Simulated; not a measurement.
# Ge2Fe2Dy, PBE: a self-consistent calculation at fixed positions

Program: an electronic-structure code (development build), plane waves with its own PAW datasets. The cell matches entry 1525172 of the Crystallography Open Database, at 1.036 times its volume per atom.

## Input

Lengths are in Å, energies in eV and positions fractional. Keys for the starting density, mixing and convergence are left out.

```yaml
crystal:
  lattice:
    - [0.0, 4.004107, 0.0]
    - [4.004107, 0.0, 0.0]
    - [2.002053, 2.002053, -5.286696]
  atoms:
    - { symbol: Ge, position: [0.38, 0.38, 0.24] }
    - { symbol: Ge, position: [0.62, 0.62, 0.76] }
    - { symbol: Fe, position: [0.75, 0.25, 0.5] }
    - { symbol: Fe, position: [0.25, 0.75, 0.5] }
    - { symbol: Dy, position: [0.0, 0.0, 0.0] }
kpoints:
  mp_grid: { grid: [5, 5, 4], shift: [0.5, 0.5, 0.5] }
magnetization:
  spin_polarized: false
scf:
  occupations: { method: fermi_dirac }
  lower_state_search: "off"
hamiltonian:
  pseudopotentials: { kind: paw }
  xc: pbe
basis:
  ecutwfc: 420
```

## Result

- Free energy: -28154.5900 eV per cell, -5630.9180 eV per atom (its zero depends on the PAW datasets)
- Energy extrapolated to zero smearing: -28154.1100 eV per cell
- Valence electrons: 80
- k-points at the start of the run: 30
- Spin: not polarised

Electrons near each atom are the smooth valence density's integral over a sphere (radii in Å: Ge 1.40, Fe 1.40, Dy 1.40). The spheres may overlap, only waves up to 11 Å⁻¹ are summed, and the values aren't ionic charges.

| Atom | Electrons |
|---|---|
| Ge 1 | 13.27 |
| Ge 2 | 13.27 |
| Fe 3 | 15.76 |
| Fe 4 | 15.76 |
| Dy 5 | 17.86 |

Long-wave Fourier components of the smooth valence density, as its integral over the cell times exp(-iG·r), in electrons:

| h k l | d, Å | Re | Im |
|---|---|---|---|
| 0 0 1 | 5.287 | -10.2 | 0.00 |
| 0 1 0 | 3.745 | -1.25 | 0.00 |
| 1 0 0 | 3.745 | -1.25 | 0.00 |
| 0 1 1 | 3.745 | -1.25 | 0.00 |
| 1 0 1 | 3.745 | -1.25 | 0.00 |
| 1 1 1 | 2.831 | 8.71 | 0.00 |
| 1 -1 0 | 2.831 | 8.71 | 0.00 |
| 0 1 2 | 2.646 | 22.9 | 0.00 |
| 0 1 -1 | 2.646 | 22.9 | 0.00 |
| 1 0 2 | 2.646 | 22.9 | 0.00 |
| 1 0 -1 | 2.646 | 22.9 | 0.00 |
| 0 0 2 | 2.643 | 14.7 | 0.00 |
| 1 1 0 | 2.496 | 32.3 | 0.00 |
| 1 1 2 | 2.496 | 32.3 | 0.00 |

This state isn't known to be the ground state.
